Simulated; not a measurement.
# Cu2As2O7, r2SCAN: a self-consistent calculation at fixed positions

Program: an electronic-structure code (development build), plane waves with its own PAW datasets. The cell is a slab in vacuum. It was generated, and needn't be a real material.

## Input

Lengths are in Å, energies in eV and positions fractional. Keys for the starting density, mixing and convergence are left out.

```yaml
crystal:
  lattice:
    - [8.537747, 0.0, 0.0]
    - [0.066102, -5.437941, 0.0]
    - [0.0, 0.0, 13.529849]
  atoms:
    - { symbol: Cu, position: [0.811279, 0.374493, 0.063809], spin: 1.0 }
    - { symbol: Cu, position: [0.621044, 0.800903, 0.158708], spin: 1.0 }
    - { symbol: As, position: [0.384638, 0.27032, 0.089961] }
    - { symbol: As, position: [0.062106, 0.901297, 0.149159] }
    - { symbol: O, position: [0.218566, 0.075329, 0.11428] }
    - { symbol: O, position: [0.77859, 0.536993, 0.200723] }
    - { symbol: O, position: [0.66467, 0.631341, 0.031647] }
    - { symbol: O, position: [0.389861, 0.531623, 0.169025] }
    - { symbol: O, position: [0.873913, 0.030753, 0.134346] }
    - { symbol: O, position: [0.053605, 0.648155, 0.056986] }
    - { symbol: O, position: [0.567554, 0.124629, 0.090258] }
kpoints:
  mp_grid: { grid: [2, 4, 1], shift: [0.5, 0.5, 0.0] }
magnetization:
  spin_polarized: true
scf:
  occupations: { method: fermi_dirac }
hamiltonian:
  pseudopotentials: { kind: paw }
  xc: r2scan
basis:
  ecutwfc: 500
```

## Result

- Free energy: -26955.2913 eV per cell, -2450.4810 eV per atom (its zero depends on the PAW datasets)
- Energy extrapolated to zero smearing: -26955.2708 eV per cell
- Valence electrons: 110
- k-points at the start of the run: 4
- Spin: collinear
- Total spin moment of the cell: about 4.0 μB

Electrons near each atom are the smooth valence density's integral over a sphere (radii in Å: Cu 1.40, As 1.40, O 0.95). The spheres may overlap, only waves up to 11 Å⁻¹ are summed, and the values aren't ionic charges. The spin moments are the program's own, from other spheres that don't overlap.

| Atom | Electrons | Spin moment, μB |
|---|---|---|
| Cu 1 | 18.28 | 0.63 |
| Cu 2 | 18.31 | 0.61 |
| As 3 | 15.07 | -0.05 |
| As 4 | 15.14 | 0.03 |
| O 5 | 5.82 | -0.01 |
| O 6 | 5.32 | 1.13 |
| O 7 | 5.38 | 1.02 |
| O 8 | 5.56 | -0.17 |
| O 9 | 5.65 | 0.16 |
| O 10 | 5.48 | 0.44 |
| O 11 | 5.68 | -0.06 |

Long-wave Fourier components of the smooth valence density, as its integral over the cell times exp(-iG·r), in electrons:

| h k l | d, Å | Re | Im |
|---|---|---|---|
| 0 0 1 | 13.530 | 77.7 | -68.1 |
| 1 0 0 | 8.537 | -4.81 | 20.6 |
| 1 0 1 | 7.220 | 8.37 | 18.8 |
| 1 0 -1 | 7.220 | -13.4 | 10.5 |
| 0 0 2 | 6.765 | 11.2 | -84.5 |
| 0 1 0 | 5.438 | -1.69 | 2.41 |
| 1 0 2 | 5.302 | 13.5 | 8.59 |
| 1 0 -2 | 5.302 | -9.01 | -0.18 |
| 0 1 1 | 5.046 | 4.08 | -9.81 |
| 0 1 -1 | 5.046 | -11.7 | -0.51 |
| 1 1 0 | 4.612 | -2.46 | -9.43 |
| 1 -1 0 | 4.561 | 12.9 | -16.3 |
| 0 0 3 | 4.510 | -33.8 | -50.7 |
| 1 1 1 | 4.365 | -6.66 | -4.93 |

This state isn't known to be the ground state.
